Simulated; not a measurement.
# ErRh3B, PBE: a self-consistent calculation at fixed positions

Program: an electronic-structure code (development build), plane waves with its own PAW datasets. The cell is a known structure type with other elements put in, at an estimated volume. It was generated, and needn't be a real material.

## Input

Lengths are in Å, energies in eV and positions fractional. Keys for the starting density, mixing and convergence are left out.

```yaml
crystal:
  lattice:
    - [4.1116, 0.0, 0.0]
    - [0.0, 4.1116, 0.0]
    - [0.0, 0.0, 4.1116]
  atoms:
    - { symbol: Er, position: [0.0, 0.0, 0.0] }
    - { symbol: Rh, position: [0.0, 0.5, 0.5] }
    - { symbol: Rh, position: [0.5, 0.0, 0.5] }
    - { symbol: Rh, position: [0.5, 0.5, 0.0] }
    - { symbol: B, position: [0.5, 0.5, 0.5] }
kpoints:
  mp_grid: { grid: [5, 5, 5], shift: [0.0, 0.0, 0.0] }
magnetization:
  spin_polarized: false
scf:
  occupations: { method: fermi_dirac }
  lower_state_search: "off"
hamiltonian:
  pseudopotentials: { kind: paw }
  xc: pbe
basis:
  ecutwfc: 420
```

## Result

- Free energy: -31453.5592 eV per cell, -6290.7118 eV per atom (its zero depends on the PAW datasets)
- Energy extrapolated to zero smearing: -31453.1977 eV per cell
- Valence electrons: 76
- k-points at the start of the run: 10
- Spin: not polarised

Electrons near each atom are the smooth valence density's integral over a sphere (radii in Å: Er 1.40, Rh 1.40, B 1.15). The spheres may overlap, only waves up to 11 Å⁻¹ are summed, and the values aren't ionic charges.

| Atom | Electrons |
|---|---|
| Er 1 | 20.18 |
| Rh 2 | 16.57 |
| Rh 3 | 16.57 |
| Rh 4 | 16.57 |
| B 5 | 3.63 |

Long-wave Fourier components of the smooth valence density, as its integral over the cell times exp(-iG·r), in electrons:

| h k l | d, Å | Re | Im |
|---|---|---|---|
| 0 0 1 | 4.112 | 2.10 | 0.00 |
| 0 1 0 | 4.112 | 2.10 | 0.00 |
| 1 0 0 | 4.112 | 2.10 | 0.00 |
| 0 1 1 | 2.907 | 5.07 | 0.00 |
| 0 1 -1 | 2.907 | 5.07 | 0.00 |
| 1 0 1 | 2.907 | 5.07 | 0.00 |
| 1 0 -1 | 2.907 | 5.07 | 0.00 |
| 1 1 0 | 2.907 | 5.07 | 0.00 |
| 1 -1 0 | 2.907 | 5.07 | 0.00 |
| 1 1 1 | 2.374 | 36.5 | 0.00 |
| 1 1 -1 | 2.374 | 36.5 | 0.00 |
| 1 -1 1 | 2.374 | 36.5 | 0.00 |
| 1 -1 -1 | 2.374 | 36.5 | 0.00 |
| 0 0 2 | 2.056 | 31.9 | 0.00 |

This state isn't known to be the ground state.
